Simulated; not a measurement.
# Sn2ZnNa6, BLYP: a self-consistent calculation at fixed positions

Program: an electronic-structure code (development build), plane waves with its own PAW datasets. The cell is a known structure type with other elements put in, at an estimated volume, with no exact symmetry. It was generated, and needn't be a real material.

## Input

Lengths are in Å, energies in eV and positions fractional. Keys for the starting density, mixing and convergence are left out.

```yaml
crystal:
  lattice:
    - [-0.01405199, 5.37796485, -0.02651719]
    - [5.00278785, -2.70191743, 0.00039621]
    - [1.32026308, 0.04132998, -9.22704262]
  atoms:
    - { symbol: Sn, position: [0.113121, 0.307257, 0.750035] }
    - { symbol: Sn, position: [0.786573, 0.688697, 0.262414] }
    - { symbol: Zn, position: [0.023608, 0.024604, 0.983893] }
    - { symbol: Na, position: [0.413109, 0.914574, 0.746727] }
    - { symbol: Na, position: [0.544348, 0.110642, 0.233185] }
    - { symbol: Na, position: [0.276719, 0.58988, 0.058997] }
    - { symbol: Na, position: [0.68752, 0.439429, 0.926078] }
    - { symbol: Na, position: [0.193167, 0.391406, 0.362681] }
    - { symbol: Na, position: [0.843256, 0.689589, 0.625896] }
kpoints:
  mp_grid: { grid: [4, 4, 2], shift: [0.0, 0.5, 0.0] }
magnetization:
  spin_polarized: false
scf:
  occupations: { method: fermi_dirac }
  lower_state_search: "off"
hamiltonian:
  pseudopotentials: { kind: paw }
  xc: blyp
basis:
  ecutwfc: 420
```

## Result

- Free energy: -24347.2094 eV per cell, -2705.2455 eV per atom (its zero depends on the PAW datasets)
- Energy extrapolated to zero smearing: -24347.1871 eV per cell
- Valence electrons: 94
- k-points at the start of the run: 16
- Spin: not polarised

Electrons near each atom are the smooth valence density's integral over a sphere (radii in Å: Sn 1.40, Zn 1.40, Na 1.40). The spheres may overlap, only waves up to 11 Å⁻¹ are summed, and the values aren't ionic charges.

| Atom | Electrons |
|---|---|
| Sn 1 | 12.37 |
| Sn 2 | 12.28 |
| Zn 3 | 11.22 |
| Na 4 | 8.29 |
| Na 5 | 8.31 |
| Na 6 | 8.32 |
| Na 7 | 8.33 |
| Na 8 | 8.28 |
| Na 9 | 8.24 |

Long-wave Fourier components of the smooth valence density, as its integral over the cell times exp(-iG·r), in electrons:

| h k l | d, Å | Re | Im |
|---|---|---|---|
| 0 0 1 | 9.223 | 15.2 | 1.51 |
| 0 1 0 | 4.944 | -8.15 | 0.88 |
| 1 -1 0 | 4.737 | 12.4 | 1.29 |
| 1 0 0 | 4.711 | 9.84 | -1.07 |
| 0 1 1 | 4.645 | 10.2 | 0.11 |
| 0 0 2 | 4.612 | -18.2 | 2.70 |
| 1 0 1 | 4.333 | 8.38 | 5.03 |
| 1 -1 -1 | 4.321 | 4.84 | 2.01 |
| 0 1 -1 | 4.117 | -1.12 | -6.90 |
| 1 -1 1 | 4.114 | -1.73 | -2.60 |
| 1 0 -1 | 4.070 | -6.82 | -9.75 |
| 0 1 2 | 3.644 | 10.7 | -2.67 |
| 1 0 2 | 3.431 | 11.2 | -1.62 |
| 1 -1 -2 | 3.409 | 11.5 | -5.54 |

This state isn't known to be the ground state.
